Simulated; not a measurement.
# RuF6K, r2SCAN: a self-consistent calculation at fixed positions

Program: an electronic-structure code (development build), plane waves with its own PAW datasets. The cell is a known structure type with other elements put in, at an estimated volume. It was generated, and needn't be a real material.

## Input

Lengths are in Å, energies in eV and positions fractional. Keys for the starting density, mixing and convergence are left out.

```yaml
crystal:
  lattice:
    - [4.937562, 0.0, 0.0]
    - [-0.617131, 4.898841, 0.0]
    - [-0.617131, -0.699747, 4.848615]
  atoms:
    - { symbol: Ru, position: [0.0, 0.0, 0.0] }
    - { symbol: F, position: [0.717, 0.789, 0.103] }
    - { symbol: F, position: [0.103, 0.717, 0.789] }
    - { symbol: F, position: [0.789, 0.103, 0.717] }
    - { symbol: F, position: [0.283, 0.211, 0.897] }
    - { symbol: F, position: [0.897, 0.283, 0.211] }
    - { symbol: F, position: [0.211, 0.897, 0.283] }
    - { symbol: K, position: [0.5, 0.5, 0.5] }
kpoints:
  mp_grid: { grid: [4, 4, 4], shift: [0.5, 0.5, 0.5] }
magnetization:
  spin_polarized: false
scf:
  occupations: { method: fermi_dirac }
  lower_state_search: "off"
hamiltonian:
  pseudopotentials: { kind: paw }
  xc: r2scan
basis:
  ecutwfc: 500
```

## Result

- Free energy: -12291.3927 eV per cell, -1536.4241 eV per atom (its zero depends on the PAW datasets)
- Energy extrapolated to zero smearing: -12291.2088 eV per cell
- Valence electrons: 67
- k-points at the start of the run: 12
- Spin: not polarised

Electrons near each atom are the smooth valence density's integral over a sphere (radii in Å: Ru 1.40, F 0.96, K 1.40). The spheres may overlap, only waves up to 11 Å⁻¹ are summed, and the values aren't ionic charges.

| Atom | Electrons |
|---|---|
| Ru 1 | 17.22 |
| F 2 | 6.78 |
| F 3 | 6.78 |
| F 4 | 6.78 |
| F 5 | 6.78 |
| F 6 | 6.78 |
| F 7 | 6.78 |
| K 8 | 7.79 |

Long-wave Fourier components of the smooth valence density, as its integral over the cell times exp(-iG·r), in electrons:

| h k l | d, Å | Re | Im |
|---|---|---|---|
| 0 0 1 | 4.849 | 16.3 | 0.00 |
| 0 1 0 | 4.849 | 16.3 | 0.00 |
| 1 0 0 | 4.849 | 16.3 | 0.00 |
| 0 1 -1 | 3.703 | 13.8 | 0.00 |
| 1 0 -1 | 3.703 | 13.8 | 0.00 |
| 1 -1 0 | 3.703 | 13.8 | 0.00 |
| 0 1 1 | 3.207 | 17.4 | 0.00 |
| 1 0 1 | 3.207 | 17.4 | 0.00 |
| 1 1 0 | 3.207 | 17.4 | 0.00 |
| 1 -1 -1 | 2.943 | 10.8 | 0.00 |
| 1 1 -1 | 2.943 | 10.8 | 0.00 |
| 1 -1 1 | 2.943 | 10.8 | 0.00 |
| 1 1 1 | 2.469 | -18.9 | 0.00 |
| 0 0 2 | 2.424 | -2.98 | 0.00 |

This state isn't known to be the ground state.
